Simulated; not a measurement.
# H8Y8C4, LDA: a self-consistent calculation at fixed positions

Program: an electronic-structure code (development build), plane waves with its own PAW datasets. The cell is disordered. It was generated, and needn't be a real material.

## Input

Lengths are in Å, energies in eV and positions fractional. Keys for the starting density, mixing and convergence are left out.

```yaml
crystal:
  lattice:
    - [6.062429, 1.774091, 0.099145]
    - [0.267532, 6.178988, 1.052002]
    - [-0.941445, -0.757662, 7.442498]
  atoms:
    - { symbol: H, position: [0.71648, 0.45409, 0.858369] }
    - { symbol: H, position: [0.422702, 0.724544, 0.007476] }
    - { symbol: H, position: [0.499167, 0.658769, 0.400695] }
    - { symbol: H, position: [0.719852, 0.426651, 0.698779] }
    - { symbol: H, position: [0.888219, 0.561868, 0.05813] }
    - { symbol: H, position: [0.785188, 0.966737, 0.131429] }
    - { symbol: H, position: [0.957749, 0.186325, 0.442961] }
    - { symbol: H, position: [0.457746, 0.75701, 0.543864] }
    - { symbol: "Y", position: [0.888215, 0.060644, 0.698815] }
    - { symbol: "Y", position: [0.130463, 0.399113, 0.882729] }
    - { symbol: "Y", position: [0.400583, 0.406914, 0.558951] }
    - { symbol: "Y", position: [0.651594, 0.392017, 0.131992] }
    - { symbol: "Y", position: [0.503038, 0.001256, 0.299649] }
    - { symbol: "Y", position: [0.869442, 0.544829, 0.483138] }
    - { symbol: "Y", position: [0.128727, 0.706863, 0.200036] }
    - { symbol: "Y", position: [0.460242, 0.942478, 0.782714] }
    - { symbol: C, position: [0.198253, 0.764678, 0.891018] }
    - { symbol: C, position: [0.209663, 0.09306, 0.492556] }
    - { symbol: C, position: [0.692359, 0.768737, 0.07719] }
    - { symbol: C, position: [0.884001, 0.037095, 0.319104] }
kpoints:
  mp_grid: { grid: [3, 3, 3], shift: [0.5, 0.0, 0.0] }
magnetization:
  spin_polarized: false
scf:
  occupations: { method: gaussian, width: 0.1169 }
  lower_state_search: "off"
hamiltonian:
  pseudopotentials: { kind: paw }
  xc: lda
basis:
  ecutwfc: 420
```

## Result

- Free energy: -31053.8087 eV per cell, -1552.6904 eV per atom (its zero depends on the PAW datasets)
- Energy extrapolated to zero smearing: -31053.7696 eV per cell
- Valence electrons: 112
- k-points at the start of the run: 14
- Spin: not polarised

Electrons near each atom are the smooth valence density's integral over a sphere (radii in Å: H 0.66, Y 1.40, C 1.06). The spheres may overlap, only waves up to 11 Å⁻¹ are summed, and the values aren't ionic charges.

| Atom | Electrons |
|---|---|
| H 1 | 0.60 |
| H 2 | 0.62 |
| H 3 | 0.65 |
| H 4 | 0.66 |
| H 5 | 0.65 |
| H 6 | 0.60 |
| H 7 | 0.67 |
| H 8 | 0.61 |
| Y 9 | 9.02 |
| Y 10 | 9.05 |
| Y 11 | 9.12 |
| Y 12 | 9.06 |
| Y 13 | 9.07 |
| Y 14 | 9.09 |
| Y 15 | 9.07 |
| Y 16 | 9.10 |
| C 17 | 3.56 |
| C 18 | 3.46 |
| C 19 | 3.58 |
| C 20 | 3.54 |

Long-wave Fourier components of the smooth valence density, as its integral over the cell times exp(-iG·r), in electrons:

| h k l | d, Å | Re | Im |
|---|---|---|---|
| 0 0 1 | 7.428 | -4.90 | -0.85 |
| 0 1 0 | 5.907 | -1.63 | 0.93 |
| 1 0 0 | 5.907 | -2.61 | 0.90 |
| 1 1 0 | 5.110 | -3.58 | 2.61 |
| 1 0 -1 | 5.035 | -6.82 | -4.80 |
| 0 1 1 | 4.894 | 4.66 | 10.1 |
| 0 1 -1 | 4.393 | -10.5 | 4.19 |
| 1 0 1 | 4.299 | 7.77 | 1.20 |
| 1 1 -1 | 4.298 | -2.87 | 3.61 |
| 1 1 1 | 4.127 | 6.06 | -1.76 |
| 0 0 2 | 3.714 | -5.47 | -1.84 |
| 1 -1 0 | 3.619 | -9.71 | -0.44 |
| 1 -1 -1 | 3.490 | 3.74 | -2.30 |
| 1 0 -2 | 3.400 | -7.37 | -4.45 |

This state isn't known to be the ground state.
